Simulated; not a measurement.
# Zr3GeO8, a composed functional: a self-consistent calculation at fixed positions

Program: an electronic-structure code (development build), plane waves with its own PAW datasets. The cell is disordered. It was generated, and needn't be a real material.

## Input

Lengths are in Å, energies in eV and positions fractional. Keys for the starting density, mixing and convergence are left out.

```yaml
crystal:
  lattice:
    - [5.089187, 0.303972, -0.332575]
    - [0.495664, 4.79018, -0.596074]
    - [0.372615, 0.17203, 5.804593]
  atoms:
    - { symbol: Zr, position: [0.229913, 0.759314, 0.545346] }
    - { symbol: Zr, position: [0.686746, 0.04753, 0.727817] }
    - { symbol: Zr, position: [0.124534, 0.735644, 0.03516] }
    - { symbol: Ge, position: [0.324556, 0.212772, 0.128464] }
    - { symbol: O, position: [0.711423, 0.02515, 0.127846] }
    - { symbol: O, position: [0.506461, 0.858643, 0.262784] }
    - { symbol: O, position: [0.242623, 0.302175, 0.7683] }
    - { symbol: O, position: [0.68078, 0.64402, 0.057946] }
    - { symbol: O, position: [0.007805, 0.446611, 0.315031] }
    - { symbol: O, position: [0.02081, 0.267847, 0.557706] }
    - { symbol: O, position: [0.807448, 0.220594, 0.34383] }
    - { symbol: O, position: [0.493074, 0.321477, 0.432409] }
kpoints:
  mp_grid: { grid: [4, 4, 3], shift: [0.0, 0.5, 0.0] }
magnetization:
  spin_polarized: false
scf:
  occupations: { method: fermi_dirac }
  lower_state_search: "off"
hamiltonian:
  pseudopotentials: { kind: paw }
  xc: { exchange: r2scan, correlation: pbesol }
basis:
  ecutwfc: 500
```

## Result

- Free energy: -21448.5752 eV per cell, -1787.3813 eV per atom (its zero depends on the PAW datasets)
- Energy extrapolated to zero smearing: -21448.4487 eV per cell
- Valence electrons: 98
- k-points at the start of the run: 24
- Spin: not polarised

Electrons near each atom are the smooth valence density's integral over a sphere (radii in Å: Zr 1.40, Ge 1.40, O 0.95). The spheres may overlap, only waves up to 11 Å⁻¹ are summed, and the values aren't ionic charges.

| Atom | Electrons |
|---|---|
| Zr 1 | 9.99 |
| Zr 2 | 9.87 |
| Zr 3 | 10.08 |
| Ge 4 | 13.49 |
| O 5 | 5.74 |
| O 6 | 5.70 |
| O 7 | 5.61 |
| O 8 | 5.50 |
| O 9 | 5.68 |
| O 10 | 5.63 |
| O 11 | 5.59 |
| O 12 | 5.67 |

Long-wave Fourier components of the smooth valence density, as the integral over the cell of the density times exp(-iG·r), in electrons:

| h k l | d, Å | Re | Im |
|---|---|---|---|
| 0 0 1 | 5.796 | 1.23 | -14.7 |
| 1 0 0 | 5.035 | -2.75 | -9.00 |
| 0 1 0 | 4.764 | 7.20 | -11.0 |
| 0 1 -1 | 3.851 | 5.84 | 4.43 |
| 1 0 1 | 3.831 | -2.87 | 4.01 |
| 1 1 0 | 3.796 | -8.91 | 11.7 |
| 1 0 -1 | 3.772 | -4.97 | -4.82 |
| 0 1 1 | 3.531 | 1.45 | 9.50 |
| 1 1 -1 | 3.265 | -7.44 | -0.17 |
| 1 -1 0 | 3.201 | -8.86 | 5.87 |
| 1 1 1 | 3.094 | -17.0 | 11.9 |
| 0 0 2 | 2.898 | 0.06 | -14.5 |
| 1 -1 1 | 2.888 | 7.04 | -5.29 |
| 1 -1 -1 | 2.724 | 15.5 | -10.4 |

This state isn't known to be the ground state.
